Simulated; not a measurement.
# Sc4B8Co12, a composed functional: a self-consistent calculation at fixed positions

Program: an electronic-structure code (development build), plane waves with its own PAW datasets. The cell is a slab in vacuum. It was generated, and needn't be a real material.

## Input

Lengths are in Å, energies in eV and positions fractional. Keys for the starting density, mixing and convergence are left out.

```yaml
crystal:
  lattice:
    - [5.772056, 0.0, 0.0]
    - [0.485729, -5.777185, 0.0]
    - [0.0, 0.0, 23.82353592]
  atoms:
    - { symbol: Sc, position: [0.092987, 0.933331, 0.3614546] }
    - { symbol: Sc, position: [0.375758, 0.637502, 0.44338658] }
    - { symbol: Sc, position: [0.720865, 0.320728, 0.52764546] }
    - { symbol: Sc, position: [0.960532, 0.024765, 0.6103084] }
    - { symbol: B, position: [0.737999, 0.581526, 0.36556229] }
    - { symbol: B, position: [0.044208, 0.268792, 0.44213956] }
    - { symbol: B, position: [0.358747, 0.958289, 0.52526003] }
    - { symbol: B, position: [0.642449, 0.680121, 0.60343709] }
    - { symbol: B, position: [0.423128, 0.251725, 0.35679003] }
    - { symbol: B, position: [0.686137, 0.959791, 0.44993516] }
    - { symbol: B, position: [0.98391, 0.647482, 0.52503126] }
    - { symbol: B, position: [0.333462, 0.34614, 0.6014283] }
    - { symbol: Co, position: [0.564064, 0.929696, 0.35723214] }
    - { symbol: Co, position: [0.869546, 0.616767, 0.44644906] }
    - { symbol: Co, position: [0.188283, 0.360428, 0.53341687] }
    - { symbol: Co, position: [0.476918, 0.978411, 0.60818331] }
    - { symbol: Co, position: [0.742808, 0.28515, 0.40777684] }
    - { symbol: Co, position: [0.023838, 0.976331, 0.48017094] }
    - { symbol: Co, position: [0.321797, 0.672765, 0.56095295] }
    - { symbol: Co, position: [0.630263, 0.372953, 0.64320997] }
    - { symbol: Co, position: [0.100292, 0.426322, 0.35900447] }
    - { symbol: Co, position: [0.377742, 0.102156, 0.4374203] }
    - { symbol: Co, position: [0.651008, 0.812661, 0.53048225] }
    - { symbol: Co, position: [0.971745, 0.513715, 0.60876022] }
kpoints:
  mp_grid: { grid: [3, 3, 1], shift: [0.0, 0.0, 0.0] }
magnetization:
  spin_polarized: false
scf:
  occupations: { method: fermi_dirac, width: 0.0154 }
  lower_state_search: "off"
hamiltonian:
  pseudopotentials: { kind: paw }
  xc: { exchange: { slater: 0.84, b88: 0.16 }, correlation: lda }
efield:
  axis: 3
  dipole_correction: true
  amplitude: -0.033
basis:
  ecutwfc: 420
```

## Result

- Free energy: -70557.1678 eV per cell, -2939.8820 eV per atom (its zero depends on the PAW datasets)
- Energy extrapolated to zero smearing: -70557.1604 eV per cell
- Valence electrons: 272
- k-points at the start of the run: 5
- Spin: not polarised

Electrons near each atom are the smooth valence density's integral over a sphere (radii in Å: Sc 1.40, B 1.15, Co 1.39). The spheres may overlap, only waves up to 11 Å⁻¹ are summed, and the values aren't ionic charges.

| Atom | Electrons |
|---|---|
| Sc 1 | 9.45 |
| Sc 2 | 9.55 |
| Sc 3 | 9.67 |
| Sc 4 | 9.41 |
| B 5 | 2.64 |
| B 6 | 3.08 |
| B 7 | 3.18 |
| B 8 | 3.17 |
| B 9 | 2.68 |
| B 10 | 2.96 |
| B 11 | 3.05 |
| B 12 | 3.03 |
| Co 13 | 16.80 |
| Co 14 | 17.33 |
| Co 15 | 17.52 |
| Co 16 | 17.10 |
| Co 17 | 17.36 |
| Co 18 | 17.26 |
| Co 19 | 17.72 |
| Co 20 | 16.79 |
| Co 21 | 16.72 |
| Co 22 | 17.36 |
| Co 23 | 17.82 |
| Co 24 | 17.00 |

Long-wave Fourier components of the smooth valence density, as its integral over the cell times exp(-iG·r), in electrons:

| h k l | d, Å | Re | Im |
|---|---|---|---|
| 0 0 1 | 23.823 | -226 | -7.40 |
| 0 0 2 | 11.912 | 115 | 5.95 |
| 0 0 3 | 7.941 | -3.39 | 3.86 |
| 0 0 4 | 5.956 | -54.8 | -12.5 |
| 0 1 0 | 5.777 | -3.51 | -2.90 |
| 1 0 0 | 5.752 | -3.05 | 7.62 |
| 0 1 1 | 5.614 | 0.24 | -14.4 |
| 0 1 -1 | 5.614 | 4.01 | 11.4 |
| 1 0 1 | 5.591 | -4.78 | -13.1 |
| 1 0 -1 | 5.591 | 5.51 | 4.79 |
| 0 1 2 | 5.198 | 8.44 | 28.7 |
| 0 1 -2 | 5.198 | -6.22 | -6.32 |
| 1 0 2 | 5.179 | 7.61 | 8.50 |
| 1 0 -2 | 5.179 | 3.54 | -16.1 |

This state isn't known to be the ground state.
